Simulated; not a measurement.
# Se4Br4Si4, BLYP: a self-consistent calculation at fixed positions

Program: an electronic-structure code (development build), plane waves with its own PAW datasets. The cell is a known structure type with other elements put in, at an estimated volume. It was generated, and needn't be a real material.

## Input

Lengths are in Å, energies in eV and positions fractional. Keys for the starting density, mixing and convergence are left out.

```yaml
crystal:
  lattice:
    - [8.181701, 0.0, 0.0]
    - [0.0, 3.877491, 0.0]
    - [-0.610679, 0.0, 9.027465]
  atoms:
    - { symbol: Se, position: [0.097, 0.0389, 0.1814] }
    - { symbol: Se, position: [0.403, 0.5389, 0.3186] }
    - { symbol: Se, position: [0.903, 0.9611, 0.8186] }
    - { symbol: Se, position: [0.597, 0.4611, 0.6814] }
    - { symbol: Br, position: [0.2758, 0.4894, 0.9181] }
    - { symbol: Br, position: [0.2242, 0.9894, 0.5819] }
    - { symbol: Br, position: [0.7242, 0.5106, 0.0819] }
    - { symbol: Br, position: [0.7758, 0.0106, 0.4181] }
    - { symbol: Si, position: [0.3579, 0.1378, 0.1392] }
    - { symbol: Si, position: [0.1421, 0.6378, 0.3608] }
    - { symbol: Si, position: [0.6421, 0.8622, 0.8608] }
    - { symbol: Si, position: [0.8579, 0.3622, 0.6392] }
kpoints:
  mp_grid: { grid: [3, 5, 2], shift: [0.5, 0.5, 0.0] }
magnetization:
  spin_polarized: false
scf:
  occupations: { method: fermi_dirac }
  lower_state_search: "off"
hamiltonian:
  pseudopotentials: { kind: paw }
  xc: blyp
basis:
  ecutwfc: 420
```

## Result

- Free energy: -35657.1925 eV per cell, -2971.4327 eV per atom (its zero depends on the PAW datasets)
- Energy extrapolated to zero smearing: -35657.0642 eV per cell
- Valence electrons: 108
- k-points at the start of the run: 12
- Spin: not polarised

Electrons near each atom are the smooth valence density's integral over a sphere (radii in Å: Se 1.40, Br 1.40, Si 1.40). The spheres may overlap, only waves up to 11 Å⁻¹ are summed, and the values aren't ionic charges.

| Atom | Electrons |
|---|---|
| Se 1 | 15.24 |
| Se 2 | 15.24 |
| Se 3 | 15.24 |
| Se 4 | 15.24 |
| Br 5 | 6.07 |
| Br 6 | 6.07 |
| Br 7 | 6.07 |
| Br 8 | 6.07 |
| Si 9 | 3.40 |
| Si 10 | 3.40 |
| Si 11 | 3.40 |
| Si 12 | 3.40 |

Long-wave Fourier components of the smooth valence density, as its integral over the cell times exp(-iG·r), in electrons:

| h k l | d, Å | Re | Im |
|---|---|---|---|
| 1 0 -1 | 6.269 | 37.7 | 0.00 |
| 1 0 1 | 5.861 | -13.4 | 0.00 |
| 0 0 2 | 4.514 | -26.2 | 0.00 |
| 2 0 0 | 4.082 | -0.54 | 0.00 |
| 0 1 1 | 3.563 | 8.99 | 0.00 |
| 0 1 -1 | 3.563 | 8.99 | 0.00 |
| 1 1 0 | 3.502 | 37.8 | 0.00 |
| 1 -1 0 | 3.502 | 37.8 | 0.00 |
| 1 1 -1 | 3.298 | 1.24 | 0.00 |
| 1 -1 -1 | 3.298 | -1.24 | 0.00 |
| 1 1 1 | 3.234 | -11.7 | 0.00 |
| 1 -1 1 | 3.234 | 11.7 | 0.00 |
| 2 0 -2 | 3.134 | 15.1 | 0.00 |
| 0 1 2 | 2.941 | -9.86 | 0.00 |

This state isn't known to be the ground state.
